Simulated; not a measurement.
# Pb3C6Se6, revPBE: a self-consistent calculation at fixed positions

Program: an electronic-structure code (development build), plane waves with its own PAW datasets. The cell is a known structure type with other elements put in, at an estimated volume, with no exact symmetry. It was generated, and needn't be a real material.

## Input

Lengths are in Å, energies in eV and positions fractional. Keys for the starting density, mixing and convergence are left out.

```yaml
crystal:
  lattice:
    - [9.36515679, 0.04360249, 0.05617647]
    - [-4.64481205, 8.38986162, -0.09497272]
    - [0.0248006, -0.03409603, 4.22137523]
  atoms:
    - { symbol: Pb, position: [0.499528, 0.500021, 0.500166] }
    - { symbol: Pb, position: [0.999169, 0.499506, 0.504212] }
    - { symbol: Pb, position: [0.497093, 0.99837, 0.5078] }
    - { symbol: C, position: [0.910566, 0.822827, 0.000112] }
    - { symbol: C, position: [0.084812, 0.910295, 0.003164] }
    - { symbol: C, position: [0.174346, 0.088815, 0.000211] }
    - { symbol: C, position: [0.087258, 0.176934, 0.995804] }
    - { symbol: C, position: [0.912018, 0.090973, 0.995618] }
    - { symbol: C, position: [0.824933, 0.916743, 0.005027] }
    - { symbol: Se, position: [0.795769, 0.595025, 0.99537] }
    - { symbol: Se, position: [0.206856, 0.795756, 0.003504] }
    - { symbol: Se, position: [0.407756, 0.203129, 0.992144] }
    - { symbol: Se, position: [0.206374, 0.412989, 0.009754] }
    - { symbol: Se, position: [0.797631, 0.205429, 0.998339] }
    - { symbol: Se, position: [0.592483, 0.793981, 0.999174] }
kpoints:
  mp_grid: { grid: [3, 2, 4], shift: [0.5, 0.0, 0.5] }
magnetization:
  spin_polarized: false
scf:
  occupations: { method: cold, width: 0.2056 }
  lower_state_search: "off"
hamiltonian:
  pseudopotentials: { kind: paw }
  xc: revpbe
basis:
  ecutwfc: 420
```

## Result

- Free energy: -70101.8734 eV per cell, -4673.4582 eV per atom (its zero depends on the PAW datasets)
- Energy extrapolated to zero smearing: -70101.8734 eV per cell
- Valence electrons: 162
- k-points at the start of the run: 12
- Spin: not polarised

Electrons near each atom are the smooth valence density's integral over a sphere (radii in Å: Pb 1.40, C 1.06, Se 1.40). The spheres may overlap, only waves up to 11 Å⁻¹ are summed, and the values aren't ionic charges.

| Atom | Electrons |
|---|---|
| Pb 1 | 11.78 |
| Pb 2 | 11.78 |
| Pb 3 | 11.77 |
| C 4 | 4.37 |
| C 5 | 4.30 |
| C 6 | 4.31 |
| C 7 | 4.36 |
| C 8 | 4.40 |
| C 9 | 4.31 |
| Se 10 | 15.16 |
| Se 11 | 15.14 |
| Se 12 | 15.15 |
| Se 13 | 15.08 |
| Se 14 | 15.22 |
| Se 15 | 15.16 |

Long-wave Fourier components of the smooth valence density, as its integral over the cell times exp(-iG·r), in electrons:

| h k l | d, Å | Re | Im |
|---|---|---|---|
| 0 1 0 | 8.411 | -5.12 | 0.65 |
| 1 0 0 | 8.214 | -4.96 | -0.24 |
| 1 -1 0 | 8.150 | -4.72 | 0.46 |
| 1 1 0 | 4.830 | -19.3 | -0.32 |
| 1 -2 0 | 4.791 | -19.4 | -1.07 |
| 2 -1 0 | 4.682 | -19.3 | 1.22 |
| 0 0 1 | 4.221 | 66.2 | 0.89 |
| 0 2 0 | 4.205 | -1.77 | -0.64 |
| 2 0 0 | 4.107 | -2.06 | 1.47 |
| 2 -2 0 | 4.075 | -1.27 | -0.32 |
| 0 1 -1 | 3.797 | 13.6 | -0.25 |
| 1 -1 1 | 3.776 | 15.5 | 0.04 |
| 1 0 1 | 3.758 | 12.9 | -0.73 |
| 1 0 -1 | 3.750 | 15.1 | 1.01 |

This state isn't known to be the ground state.
